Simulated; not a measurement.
# Pb3Se3Fe2Ni6, PBE: a self-consistent calculation at fixed positions

Program: an electronic-structure code (development build), plane waves with its own PAW datasets. The cell is a stack of two films. It was generated, and needn't be a real material.

## Input

Lengths are in Å, energies in eV and positions fractional. Keys for the starting density, mixing and convergence are left out.

```yaml
crystal:
  lattice:
    - [4.01497, -0.001424, -0.004244]
    - [-1.105884, 3.706248, -0.004493]
    - [-0.020505, -0.029525, 19.345576]
  atoms:
    - { symbol: Pb, position: [0.326197, 0.179686, 0.162116] }
    - { symbol: Pb, position: [0.991907, 0.49772, 0.365602] }
    - { symbol: Pb, position: [0.66073, 0.86241, 0.578972] }
    - { symbol: Se, position: [0.955822, 0.511108, 0.055552] }
    - { symbol: Se, position: [0.62774, 0.822381, 0.264635] }
    - { symbol: Se, position: [0.304707, 0.188805, 0.472261] }
    - { symbol: Fe, position: [0.458652, 0.691051, 0.778048] }
    - { symbol: Fe, position: [0.404743, 0.733824, 0.945124] }
    - { symbol: Ni, position: [0.979405, 0.682164, 0.707236] }
    - { symbol: Ni, position: [0.908464, 0.677975, 0.867243] }
    - { symbol: Ni, position: [0.960185, 0.20246, 0.782643] }
    - { symbol: Ni, position: [0.981383, 0.198902, 0.947627] }
    - { symbol: Ni, position: [0.442045, 0.213185, 0.698751] }
    - { symbol: Ni, position: [0.448701, 0.181217, 0.86774] }
kpoints:
  mp_grid: { grid: [5, 5, 1], shift: [0.0, 0.0, 0.5] }
magnetization:
  spin_polarized: false
scf:
  occupations: { method: fermi_dirac }
  lower_state_search: "off"
hamiltonian:
  pseudopotentials: { kind: paw }
  xc: pbe
basis:
  ecutwfc: 420
```

## Result

- Free energy: -96122.4756 eV per cell, -6865.8911 eV per atom (its zero depends on the PAW datasets)
- Energy extrapolated to zero smearing: -96122.0606 eV per cell
- Valence electrons: 230
- k-points at the start of the run: 13
- Spin: not polarised

Electrons near each atom are the smooth valence density's integral over a sphere (radii in Å: Pb 1.40, Se 1.40, Fe 1.40, Ni 1.38). The spheres may overlap, only waves up to 11 Å⁻¹ are summed, and the values aren't ionic charges.

| Atom | Electrons |
|---|---|
| Pb 1 | 11.84 |
| Pb 2 | 11.84 |
| Pb 3 | 11.83 |
| Se 4 | 14.86 |
| Se 5 | 14.92 |
| Se 6 | 14.88 |
| Fe 7 | 15.83 |
| Fe 8 | 15.59 |
| Ni 9 | 17.66 |
| Ni 10 | 17.83 |
| Ni 11 | 17.83 |
| Ni 12 | 17.68 |
| Ni 13 | 17.55 |
| Ni 14 | 17.86 |

Long-wave Fourier components of the smooth valence density, as its integral over the cell times exp(-iG·r), in electrons:

| h k l | d, Å | Re | Im |
|---|---|---|---|
| 0 0 1 | 19.346 | 35.7 | 65.5 |
| 0 0 2 | 9.673 | -26.2 | 36.7 |
| 0 0 3 | 6.449 | -5.73 | -2.63 |
| 0 0 4 | 4.836 | 13.5 | 18.6 |
| 0 0 5 | 3.869 | -26.6 | 9.98 |
| 1 0 0 | 3.847 | 4.74 | -4.33 |
| 1 0 -1 | 3.775 | 16.4 | -1.78 |
| 1 0 1 | 3.771 | 16.3 | 3.87 |
| 0 1 0 | 3.706 | -1.33 | -5.81 |
| 0 1 -1 | 3.642 | -12.3 | -2.65 |
| 0 1 1 | 3.638 | -7.47 | 1.52 |
| 1 0 -2 | 3.578 | 11.1 | -20.2 |
| 1 0 2 | 3.571 | 12.8 | -2.69 |
| 0 1 -2 | 3.464 | -3.72 | -9.59 |

This state isn't known to be the ground state.
